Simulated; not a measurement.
# Al15N16, r2SCAN: a self-consistent calculation at fixed positions

Program: an electronic-structure code (development build), plane waves with its own PAW datasets. The cell is a crystal's, with a point defect. It was generated, and needn't be a real material.

## Input

Lengths are in Å, energies in eV and positions fractional. Keys for the starting density, mixing and convergence are left out.

```yaml
crystal:
  lattice:
    - [6.20263564, 0.0, 0.0]
    - [-3.10131782, 5.37164003, 0.0]
    - [0.0, 0.0, 10.01725656]
  atoms:
    - { symbol: Al, position: [0.166666667, 0.833333333, 0.5] }
    - { symbol: Al, position: [0.166666667, 0.333333333, 0.0] }
    - { symbol: Al, position: [0.166666667, 0.333333333, 0.5] }
    - { symbol: Al, position: [0.666666667, 0.833333333, 0.0] }
    - { symbol: Al, position: [0.666666667, 0.833333333, 0.5] }
    - { symbol: Al, position: [0.666666667, 0.333333333, 0.0] }
    - { symbol: Al, position: [0.666666667, 0.333333333, 0.5] }
    - { symbol: Al, position: [0.333333333, 0.666666667, 0.25] }
    - { symbol: Al, position: [0.333333333, 0.666666667, 0.75] }
    - { symbol: Al, position: [0.333333333, 0.166666667, 0.25] }
    - { symbol: Al, position: [0.333333333, 0.166666667, 0.75] }
    - { symbol: Al, position: [0.833333333, 0.666666667, 0.25] }
    - { symbol: Al, position: [0.833333333, 0.666666667, 0.75] }
    - { symbol: Al, position: [0.833333333, 0.166666667, 0.25] }
    - { symbol: Al, position: [0.833333333, 0.166666667, 0.75] }
    - { symbol: "N", position: [0.166666667, 0.833333333, 0.186636934], spin: 0.75 }
    - { symbol: "N", position: [0.166666667, 0.833333333, 0.6895] }
    - { symbol: "N", position: [0.166666667, 0.333333333, 0.1895] }
    - { symbol: "N", position: [0.166666667, 0.333333333, 0.6895] }
    - { symbol: "N", position: [0.666666667, 0.833333333, 0.1895] }
    - { symbol: "N", position: [0.666666667, 0.833333333, 0.6895] }
    - { symbol: "N", position: [0.666666667, 0.333333333, 0.1895] }
    - { symbol: "N", position: [0.666666667, 0.333333333, 0.6895] }
    - { symbol: "N", position: [0.333333333, 0.666666667, 0.4395] }
    - { symbol: "N", position: [0.330804668, 0.669195332, 0.940417905], spin: 0.75 }
    - { symbol: "N", position: [0.333333333, 0.166666667, 0.4395] }
    - { symbol: "N", position: [0.330804668, 0.161609337, 0.940417905], spin: 0.75 }
    - { symbol: "N", position: [0.833333333, 0.666666667, 0.4395] }
    - { symbol: "N", position: [0.838390663, 0.669195332, 0.940417905], spin: 0.75 }
    - { symbol: "N", position: [0.833333333, 0.166666667, 0.4395] }
    - { symbol: "N", position: [0.833333333, 0.166666667, 0.9395] }
kpoints:
  mp_grid: { grid: [4, 4, 2], shift: [0.0, 0.0, 0.5] }
magnetization:
  spin_polarized: true
scf:
  occupations: { method: gaussian, width: 0.0127 }
hamiltonian:
  pseudopotentials: { kind: paw }
  xc: r2scan
basis:
  ecutwfc: 500
```

## Result

- Free energy: -14304.9674 eV per cell, -461.4506 eV per atom (its zero depends on the PAW datasets)
- Energy extrapolated to zero smearing: -14304.9674 eV per cell
- Valence electrons: 125
- k-points at the start of the run: 5
- Spin: collinear
- Total spin moment of the cell: about 3.0 μB

Electrons near each atom are the smooth valence density's integral over a sphere (radii in Å: Al 1.40, N 1.02). The spheres may overlap, only waves up to 11 Å⁻¹ are summed, and the values aren't ionic charges. The spin moments are the program's own, from other spheres that don't overlap.

| Atom | Electrons | Spin moment, μB |
|---|---|---|
| Al 1 | 3.45 | 0.00 |
| Al 2 | 3.38 | 0.00 |
| Al 3 | 3.43 | 0.00 |
| Al 4 | 3.38 | 0.00 |
| Al 5 | 3.43 | 0.00 |
| Al 6 | 3.38 | 0.00 |
| Al 7 | 3.43 | 0.00 |
| Al 8 | 3.41 | 0.00 |
| Al 9 | 3.41 | 0.00 |
| Al 10 | 3.41 | 0.00 |
| Al 11 | 3.41 | 0.00 |
| Al 12 | 3.41 | 0.00 |
| Al 13 | 3.41 | 0.00 |
| Al 14 | 3.44 | 0.00 |
| Al 15 | 3.43 | 0.00 |
| N 16 | 4.90 | 0.55 |
| N 17 | 5.21 | 0.02 |
| N 18 | 5.22 | -0.01 |
| N 19 | 5.21 | 0.02 |
| N 20 | 5.22 | -0.01 |
| N 21 | 5.21 | 0.02 |
| N 22 | 5.22 | -0.01 |
| N 23 | 5.21 | 0.02 |
| N 24 | 5.21 | 0.03 |
| N 25 | 4.91 | 0.52 |
| N 26 | 5.21 | 0.03 |
| N 27 | 4.91 | 0.52 |
| N 28 | 5.21 | 0.03 |
| N 29 | 4.91 | 0.52 |
| N 30 | 5.22 | 0.00 |
| N 31 | 5.22 | 0.00 |

Long-wave Fourier components of the smooth valence density, as its integral over the cell times exp(-iG·r), in electrons:

| h k l | d, Å | Re | Im |
|---|---|---|---|
| 0 0 1 | 10.017 | -2.41 | -0.05 |
| 0 1 0 | 5.372 | -0.58 | -1.46 |
| 1 0 0 | 5.372 | -0.58 | 1.46 |
| 1 -1 0 | 5.372 | 0.58 | 1.46 |
| 0 0 2 | 5.009 | -1.44 | -0.35 |
| 0 1 1 | 4.734 | -0.58 | -0.94 |
| 0 1 -1 | 4.734 | -0.31 | -1.34 |
| 1 0 1 | 4.734 | -0.31 | 1.34 |
| 1 0 -1 | 4.734 | -0.58 | 0.94 |
| 1 -1 1 | 4.734 | 0.58 | 0.94 |
| 1 -1 -1 | 4.734 | 0.31 | 1.34 |
| 0 1 2 | 3.663 | -0.12 | -0.39 |
| 0 1 -2 | 3.663 | -0.23 | -0.79 |
| 1 0 2 | 3.663 | -0.23 | 0.79 |

This state isn't known to be the ground state.
